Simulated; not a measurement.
# Np2O4, PBE +U: a self-consistent calculation at fixed positions

Program: an electronic-structure code (development build), plane waves with its own PAW datasets. The cell matches entry 9009025 of the Crystallography Open Database, at 1.049 times its volume per atom.

## Input

Lengths are in Å, energies in eV and positions fractional. Keys for the starting density, mixing and convergence are left out.

```yaml
crystal:
  lattice:
    - [0.0, 2.760753, 2.760753]
    - [5.521506, 0.0, 5.521506]
    - [2.760753, 2.760753, 0.0]
  atoms:
    - { symbol: Np, position: [0.0, 0.0, 0.0], spin: 3.0 }
    - { symbol: Np, position: [0.0, 0.5, 0.0], spin: 3.0 }
    - { symbol: O, position: [0.25, 0.125, 0.25] }
    - { symbol: O, position: [0.25, 0.625, 0.25] }
    - { symbol: O, position: [0.75, 0.375, 0.75] }
    - { symbol: O, position: [0.75, 0.875, 0.75] }
kpoints:
  mp_grid: { grid: [6, 3, 6], shift: [0.0, 0.0, 0.0] }
magnetization:
  spin_polarized: true
scf:
  occupations: { method: fermi_dirac }
hamiltonian:
  pseudopotentials: { kind: paw }
  xc: pbe
  hubbard: { projectors: atomic, sites: [{ species: Np, l: f, u_eff: 7.1 }] }
basis:
  ecutwfc: 420
```

## Result

- Free energy: -31401.5841 eV per cell, -5233.5974 eV per atom (its zero depends on the PAW datasets)
- Energy extrapolated to zero smearing: -31401.5841 eV per cell
- Valence electrons: 54
- k-points at the start of the run: 56 (the crystal's symmetry wasn't imposed)
- Spin: collinear
- Total spin moment of the cell: about 6.0 μB

Electrons near each atom are the smooth valence density's integral over a sphere (radii in Å: Np 1.40, O 0.95). The spheres may overlap, only waves up to 11 Å⁻¹ are summed, and the values aren't ionic charges. The spin moments are the program's own, from other spheres that don't overlap.

| Atom | Electrons | Spin moment, μB |
|---|---|---|
| Np 1 | 11.87 | 2.74 |
| Np 2 | 11.87 | 2.74 |
| O 3 | 5.74 | -0.04 |
| O 4 | 5.74 | -0.04 |
| O 5 | 5.74 | -0.04 |
| O 6 | 5.74 | -0.04 |

Long-wave Fourier components of the smooth valence density, as the integral over the cell of the density times exp(-iG·r), in electrons:

| h k l | d, Å | Re | Im |
|---|---|---|---|
| 0 0 1 | 3.188 | 14.0 | 0.00 |
| 0 2 0 | 3.188 | 14.0 | 0.00 |
| 1 0 0 | 3.188 | 14.0 | 0.00 |
| 1 2 1 | 3.188 | 14.0 | 0.00 |
| 0 2 1 | 2.761 | -5.98 | 0.00 |
| 1 0 1 | 2.761 | -5.98 | 0.00 |
| 1 2 0 | 2.761 | -5.98 | 0.00 |
| 0 2 -1 | 1.952 | 17.0 | 0.00 |
| 1 0 -1 | 1.952 | 17.0 | 0.00 |
| 1 2 2 | 1.952 | 17.0 | 0.00 |
| 1 4 1 | 1.952 | 17.0 | 0.00 |
| 1 -2 0 | 1.952 | 17.0 | 0.00 |
| 2 2 1 | 1.952 | 17.0 | 0.00 |
| 0 2 2 | 1.665 | 2.90 | 0.00 |

This state isn't known to be the ground state. An open f shell has many self-consistent states, and a run often ends in a higher one.
